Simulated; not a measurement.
# Bi4Pt6S4, a composed functional: a self-consistent calculation at fixed positions

Program: an electronic-structure code (development build), plane waves with its own PAW datasets. The cell is a known structure type with other elements put in, at an estimated volume, with no exact symmetry. It was generated, and needn't be a real material.

## Input

Lengths are in Å, energies in eV and positions fractional. Keys for the starting density, mixing and convergence are left out.

```yaml
crystal:
  lattice:
    - [-4.28624605, 4.51682789, 4.30328723]
    - [4.17830755, -4.4575322, 4.13605305]
    - [4.21052185, 4.381808, -4.24399054]
  atoms:
    - { symbol: Bi, position: [0.494946, 0.991941, 0.487474] }
    - { symbol: Bi, position: [0.006244, 0.011876, 0.015284] }
    - { symbol: Bi, position: [0.004319, 0.492331, 0.489377] }
    - { symbol: Bi, position: [0.492963, 0.498507, 0.990603] }
    - { symbol: Pt, position: [0.263944, 0.533246, 0.307489] }
    - { symbol: Pt, position: [0.744922, 0.973446, 0.235122] }
    - { symbol: Pt, position: [0.28753, 0.247679, 0.54521] }
    - { symbol: Pt, position: [0.210607, 0.746608, 0.962136] }
    - { symbol: Pt, position: [0.546945, 0.289819, 0.246897] }
    - { symbol: Pt, position: [0.958729, 0.221848, 0.748461] }
    - { symbol: S, position: [0.936428, 0.508595, 0.998848] }
    - { symbol: S, position: [0.981705, 0.932909, 0.489626] }
    - { symbol: S, position: [0.554404, 0.550746, 0.546528] }
    - { symbol: S, position: [0.496084, 0.010086, 0.962133] }
kpoints:
  mp_grid: { grid: [3, 3, 3], shift: [0.0, 0.5, 0.5] }
magnetization:
  spin_polarized: false
scf:
  occupations: { method: fermi_dirac }
  lower_state_search: "off"
hamiltonian:
  pseudopotentials: { kind: paw }
  xc: { exchange: { rpw86: 0.88, pbe: 0.12 }, correlation: pbe }
basis:
  ecutwfc: 420
```

## Result

- Free energy: -129100.7366 eV per cell, -9221.4812 eV per atom (its zero depends on the PAW datasets)
- Energy extrapolated to zero smearing: -129100.6723 eV per cell
- Valence electrons: 192
- k-points at the start of the run: 14
- Spin: not polarised

Electrons near each atom are the smooth valence density's integral over a sphere (radii in Å: Bi 1.40, Pt 1.40, S 1.32). The spheres may overlap, only waves up to 11 Å⁻¹ are summed, and the values aren't ionic charges.

| Atom | Electrons |
|---|---|
| Bi 1 | 12.75 |
| Bi 2 | 12.69 |
| Bi 3 | 12.76 |
| Bi 4 | 12.75 |
| Pt 5 | 17.02 |
| Pt 6 | 16.99 |
| Pt 7 | 17.01 |
| Pt 8 | 17.04 |
| Pt 9 | 17.19 |
| Pt 10 | 16.97 |
| S 11 | 5.38 |
| S 12 | 5.43 |
| S 13 | 5.52 |
| S 14 | 5.64 |

Long-wave Fourier components of the smooth valence density, as its integral over the cell times exp(-iG·r), in electrons:

| h k l | d, Å | Re | Im |
|---|---|---|---|
| 1 0 0 | 6.163 | -1.68 | -19.7 |
| 1 -1 0 | 6.156 | -1.60 | 21.7 |
| 0 1 -1 | 6.082 | -0.28 | 21.7 |
| 0 0 1 | 6.051 | -3.67 | -22.2 |
| 1 0 -1 | 6.025 | -2.37 | -21.1 |
| 0 1 0 | 5.873 | -1.31 | -22.2 |
| 1 -1 1 | 4.449 | 2.47 | -3.98 |
| 1 1 -1 | 4.218 | 3.09 | -0.66 |
| 1 -1 -1 | 4.193 | 1.05 | -5.53 |
| 2 -1 0 | 3.617 | -10.3 | 24.2 |
| 1 -2 1 | 3.551 | -9.83 | -23.7 |
| 0 1 -2 | 3.542 | 11.8 | 31.7 |
| 1 0 1 | 3.541 | 12.4 | 27.0 |
| 2 0 -1 | 3.526 | 14.6 | -26.5 |

This state isn't known to be the ground state.
